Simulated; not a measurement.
# Si2Ag2Gd, PBE +U with spin-orbit coupling: a self-consistent calculation at fixed positions

Program: an electronic-structure code (development build), plane waves with its own PAW datasets. The cell matches entry 1509806 of the Crystallography Open Database, at 1.023 times its volume per atom.

## Input

Lengths are in Å, energies in eV and positions fractional. Keys for the starting density, mixing and convergence are left out.

```yaml
crystal:
  lattice:
    - [0.0, 4.183091, 0.0]
    - [4.183091, 0.0, 0.0]
    - [2.091546, 2.091546, -5.395895]
  atoms:
    - { symbol: Si, position: [0.375, 0.375, 0.25] }
    - { symbol: Si, position: [0.625, 0.625, 0.75] }
    - { symbol: Ag, position: [0.75, 0.25, 0.5] }
    - { symbol: Ag, position: [0.25, 0.75, 0.5] }
    - { symbol: Gd, position: [0.0, 0.0, 0.0] }
kpoints:
  mp_grid: { grid: [5, 5, 4], shift: [0.0, 0.0, 0.0] }
magnetization:
  noncollinear: true
  spin_orbit: true
scf:
  occupations: { method: fermi_dirac, width: 0.1109 }
hamiltonian:
  pseudopotentials: { kind: paw_fr }
  xc: pbe
  hubbard:
    projectors: all-electron-ortho-atomic
    sites: [{ species: Ag, l: d, u_eff: 3.81 }]
basis:
  ecutwfc: 420
```

## Result

- Free energy: -25794.4703 eV per cell, -5158.8941 eV per atom (its zero depends on the PAW datasets)
- Energy extrapolated to zero smearing: -25794.2318 eV per cell
- Valence electrons: 64
- k-points at the start of the run: 33
- Spin: spinor wavefunctions, with every site's spin moment under 0.01 μB

Electrons near each atom are the smooth valence density's integral over a sphere (radii in Å: Si 1.40, Ag 1.40, Gd 1.40). The spheres may overlap, only waves up to 11 Å⁻¹ are summed, and the values aren't ionic charges.

| Atom | Electrons |
|---|---|
| Si 1 | 3.45 |
| Si 2 | 3.45 |
| Ag 3 | 18.43 |
| Ag 4 | 18.43 |
| Gd 5 | 15.76 |

Eigenvalues of the Hubbard occupation matrices (spin and orbital together):

- Ag 3 4d: 0.97 0.97 0.97 0.97 0.97 0.97 0.98 0.98 0.99 0.99
- Ag 4 4d: 0.97 0.97 0.97 0.97 0.97 0.97 0.98 0.98 0.99 0.99

Long-wave Fourier components of the smooth valence density, as its integral over the cell times exp(-iG·r), in electrons:

| h k l | d, Å | Re | Im |
|---|---|---|---|
| 0 0 1 | 5.396 | -18.3 | 0.00 |
| 0 1 0 | 3.900 | 9.97 | 0.00 |
| 0 1 1 | 3.900 | 9.97 | 0.00 |
| 1 0 0 | 3.900 | 9.97 | 0.00 |
| 1 0 1 | 3.900 | 9.97 | 0.00 |
| 1 -1 0 | 2.958 | -12.7 | 0.00 |
| 1 1 1 | 2.958 | -12.7 | 0.00 |
| 0 1 2 | 2.728 | 10.7 | 0.00 |
| 0 1 -1 | 2.728 | 10.7 | 0.00 |
| 1 0 2 | 2.728 | 10.7 | 0.00 |
| 1 0 -1 | 2.728 | 10.7 | 0.00 |
| 0 0 2 | 2.698 | 31.2 | 0.00 |
| 1 -1 1 | 2.594 | 31.6 | 0.00 |
| 1 -1 -1 | 2.594 | 31.6 | 0.00 |

A later search on this cell and these settings reached a state 1173 meV per atom lower, so the state above isn't the ground state.
